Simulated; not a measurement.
# Si4Ag4Tb3, PBE: a self-consistent calculation at fixed positions

Program: an electronic-structure code (development build), plane waves with its own PAW datasets. The cell is a known structure type with other elements put in, then strained and with its atoms displaced. It was generated, and needn't be a real material.

## Input

Lengths are in Å, energies in eV and positions fractional. Keys for the starting density, mixing and convergence are left out.

```yaml
crystal:
  lattice:
    - [-0.01238, -0.066943, 4.446205]
    - [0.020139, -6.886042, 0.105979]
    - [6.890208, 3.455378, -2.29664]
  atoms:
    - { symbol: Si, position: [0.229015, 0.703733, 0.422593] }
    - { symbol: Si, position: [0.680963, 0.292962, 0.57119] }
    - { symbol: Ag, position: [0.358522, 0.181771, 0.717437] }
    - { symbol: Ag, position: [0.653996, 0.867314, 0.351341] }
    - { symbol: Ag, position: [0.36028, 0.529122, 0.646694] }
    - { symbol: Ag, position: [0.632544, 0.471406, 0.329969] }
    - { symbol: Si, position: [0.490495, 0.851169, 0.01636] }
    - { symbol: Si, position: [0.457594, 0.181983, 0.995831] }
    - { symbol: Tb, position: [0.1069, 0.119373, 0.237664] }
    - { symbol: Tb, position: [0.808471, 0.919339, 0.767446] }
    - { symbol: Tb, position: [0.008696, 0.488829, 0.960384] }
kpoints:
  mp_grid: { grid: [4, 3, 3], shift: [0.5, 0.0, 0.5] }
magnetization:
  spin_polarized: false
scf:
  occupations: { method: fermi_dirac }
  lower_state_search: "off"
hamiltonian:
  pseudopotentials: { kind: paw }
  xc: pbe
basis:
  ecutwfc: 420
```

## Result

- Free energy: -62723.3718 eV per cell, -5702.1247 eV per atom (its zero depends on the PAW datasets)
- Energy extrapolated to zero smearing: -62722.1471 eV per cell
- Valence electrons: 149
- k-points at the start of the run: 18
- Spin: not polarised

Electrons near each atom are the smooth valence density's integral over a sphere (radii in Å: Si 1.40, Ag 1.40, Tb 1.40). The spheres may overlap, only waves up to 11 Å⁻¹ are summed, and the values aren't ionic charges.

| Atom | Electrons |
|---|---|
| Si 1 | 3.37 |
| Si 2 | 3.80 |
| Ag 3 | 18.53 |
| Ag 4 | 18.27 |
| Ag 5 | 18.45 |
| Ag 6 | 18.32 |
| Si 7 | 3.47 |
| Si 8 | 3.95 |
| Tb 9 | 16.94 |
| Tb 10 | 17.00 |
| Tb 11 | 16.90 |

Long-wave Fourier components of the smooth valence density, as its integral over the cell times exp(-iG·r), in electrons:

| h k l | d, Å | Re | Im |
|---|---|---|---|
| 0 0 1 | 6.894 | -12.5 | 5.42 |
| 0 1 0 | 6.174 | -3.52 | -7.58 |
| 0 1 -1 | 6.144 | -3.15 | -3.39 |
| 1 0 -1 | 4.237 | 12.7 | 0.12 |
| 1 0 0 | 4.223 | -12.4 | 3.12 |
| 0 1 1 | 3.833 | 3.76 | -7.52 |
| 0 1 -2 | 3.812 | -13.3 | 8.24 |
| 1 1 -1 | 3.787 | 24.3 | 6.47 |
| 1 -1 0 | 3.683 | 30.0 | 11.5 |
| 0 0 2 | 3.447 | -36.9 | 12.9 |
| 0 2 -1 | 3.442 | -2.25 | -3.35 |
| 1 1 -2 | 3.321 | -13.6 | 14.0 |
| 1 1 0 | 3.317 | -16.8 | 6.13 |
| 1 -1 -1 | 3.260 | -15.5 | -0.81 |

This state isn't known to be the ground state.
